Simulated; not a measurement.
# SiC3SOH7F, PBE: a self-consistent calculation at fixed positions

Program: an electronic-structure code (development build), plane waves with its own PAW datasets. The system is an isolated atom, molecule or cluster in a periodic box.

## Input

Lengths are in Å, energies in eV and positions fractional. Keys for the starting density, mixing and convergence are left out.

```yaml
crystal:
  lattice:
    - [14.133067, 0.0, 0.0]
    - [0.0, 14.004153, 0.0]
    - [0.0, 0.0, 15.083189]
  atoms:
    - { symbol: Si, position: [0.505300606, 0.431454596, 0.401982875] }
    - { symbol: C, position: [0.608992913, 0.448647327, 0.48093484] }
    - { symbol: C, position: [0.587433473, 0.457042056, 0.571222126] }
    - { symbol: S, position: [0.479231845, 0.43404936, 0.620064992] }
    - { symbol: O, position: [0.475067362, 0.526545736, 0.687230948] }
    - { symbol: C, position: [0.420085329, 0.601510106, 0.647960796] }
    - { symbol: H, position: [0.471970199, 0.335382372, 0.40738214] }
    - { symbol: H, position: [0.428915183, 0.496124659, 0.413142824] }
    - { symbol: H, position: [0.540300964, 0.442184266, 0.311389452] }
    - { symbol: H, position: [0.667676808, 0.466038492, 0.455673842] }
    - { symbol: H, position: [0.644708523, 0.466558934, 0.605368217] }
    - { symbol: F, position: [0.332323192, 0.577650599, 0.654376114] }
    - { symbol: H, position: [0.447348381, 0.616917114, 0.583502569] }
    - { symbol: H, position: [0.437004252, 0.664617628, 0.688610548] }
kpoints:
  mp_grid: { grid: [1, 1, 1], shift: [0.0, 0.0, 0.0] }
magnetization:
  spin_polarized: false
scf:
  occupations: { method: gaussian, width: 0.025 }
  lower_state_search: "off"
hamiltonian:
  pseudopotentials: { kind: paw }
  xc: pbe
basis:
  ecutwfc: 420
```

## Result

- Free energy: -3773.5603 eV per cell, -269.5400 eV per atom (its zero depends on the PAW datasets)
- Energy extrapolated to zero smearing: -3773.5603 eV per cell
- Valence electrons: 42
- k-points at the start of the run: 1
- Spin: not polarised

Electrons near each atom are the smooth valence density's integral over a sphere (radii in Å: Si 1.40, C 1.06, S 1.32, O 0.95, H 0.66, F 0.96). The spheres may overlap, only waves up to 11 Å⁻¹ are summed, and the values aren't ionic charges.

| Atom | Electrons |
|---|---|
| Si 1 | 4.26 |
| C 2 | 4.50 |
| C 3 | 4.58 |
| S 4 | 6.07 |
| O 5 | 5.90 |
| C 6 | 5.36 |
| H 7 | 0.76 |
| H 8 | 0.76 |
| H 9 | 0.74 |
| H 10 | 1.07 |
| H 11 | 1.04 |
| F 12 | 6.92 |
| H 13 | 0.92 |
| H 14 | 0.88 |

Long-wave Fourier components of the smooth valence density, as its integral over the cell times exp(-iG·r), in electrons:

| h k l | d, Å | Re | Im |
|---|---|---|---|
| 0 0 1 | 15.083 | -28.2 | 17.1 |
| 1 0 0 | 14.133 | -34.2 | -4.41 |
| 0 1 0 | 14.004 | -36.8 | 0.12 |
| 1 0 1 | 10.313 | 30.2 | -12.7 |
| 1 0 -1 | 10.313 | 15.4 | 13.7 |
| 0 1 1 | 10.263 | 18.5 | -13.2 |
| 0 1 -1 | 10.263 | 30.8 | 16.9 |
| 1 1 0 | 9.948 | 35.7 | 4.32 |
| 1 -1 0 | 9.948 | 24.1 | 2.04 |
| 1 1 1 | 8.304 | -25.5 | 13.1 |
| 1 1 -1 | 8.304 | -21.9 | -17.4 |
| 1 -1 1 | 8.304 | -26.8 | 10.4 |
| 1 -1 -1 | 8.304 | -5.50 | -5.76 |
| 0 0 2 | 7.542 | 0.67 | -17.3 |

This state isn't known to be the ground state.
